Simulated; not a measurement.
# AuMo2B2, r2SCANh: a self-consistent calculation at fixed positions

Program: an electronic-structure code (development build), plane waves with its own PAW datasets. The cell is a known structure type with other elements put in, at an estimated volume. It was generated, and needn't be a real material.

## Input

Lengths are in Å, energies in eV and positions fractional. Keys for the starting density, mixing and convergence are left out.

```yaml
crystal:
  lattice:
    - [0.0, 0.0, 3.28467273]
    - [3.65135783, -2.34988329, 1.64233637]
    - [3.65135783, 2.34988329, -1.64233637]
  atoms:
    - { symbol: Au, position: [0.0, 0.0, 0.0] }
    - { symbol: Mo, position: [0.5, 0.7, 0.7], spin: 2.0 }
    - { symbol: Mo, position: [0.5, 0.3, 0.3], spin: -2.0 }
    - { symbol: B, position: [0.8, 0.7, 0.3] }
    - { symbol: B, position: [0.2, 0.3, 0.7] }
kpoints:
  mp_grid: { grid: [4, 3, 3], shift: [0, 0, 0] }
magnetization:
  spin_polarized: true
scf:
  occupations: { method: cold, width: 0.0101 }
hamiltonian:
  pseudopotentials: { kind: paw }
  xc: r2scanh
basis:
  ecutwfc: 500
```

## Result

The hybrid ran on the mesh above. Its free energy and density were then corrected to a 7×5×5 mesh, by adding the change that an r2SCAN run showed between the two meshes.

- Free energy: -23409.1256 eV per cell, -4681.8251 eV per atom (its zero depends on the PAW datasets)
- Valence electrons: 53
- k-points at the start of the run: 14
- Spin: collinear
- Total spin moment of the cell: about -0.2 μB

Electrons near each atom are the smooth valence density's integral over a sphere (radii in Å: Au 1.40, Mo 1.40, B 1.15). The spheres may overlap, only waves up to 11 Å⁻¹ are summed, and the values aren't ionic charges. The spin moments are the program's own, from other spheres that don't overlap.

| Atom | Electrons | Spin moment, μB |
|---|---|---|
| Au 1 | 18.72 | -0.02 |
| Mo 2 | 12.85 | -0.09 |
| Mo 3 | 12.85 | -0.09 |
| B 4 | 3.18 | 0.01 |
| B 5 | 3.18 | 0.01 |

Long-wave Fourier components of the smooth valence density, as its integral over the cell times exp(-iG·r), in electrons:

| h k l | d, Å | Re | Im |
|---|---|---|---|
| 0 0 1 | 3.952 | 6.92 | 0.00 |
| 0 1 0 | 3.952 | 6.92 | 0.00 |
| 0 1 1 | 3.651 | 2.11 | 0.00 |
| 1 0 -1 | 2.996 | 13.7 | 0.00 |
| 1 1 0 | 2.996 | 13.7 | 0.00 |
| 1 0 0 | 2.692 | -2.32 | 0.00 |
| 1 1 -1 | 2.692 | -2.33 | 0.00 |
| 0 1 -1 | 2.350 | 18.8 | 0.00 |
| 1 0 -2 | 2.167 | 16.4 | 0.00 |
| 1 1 1 | 2.167 | 16.4 | 0.00 |
| 1 2 0 | 2.167 | 16.4 | 0.00 |
| 1 -1 -1 | 2.167 | 16.4 | 0.00 |
| 0 1 2 | 2.162 | 15.5 | 0.00 |
| 0 2 1 | 2.162 | 15.5 | 0.00 |

This state isn't known to be the ground state.
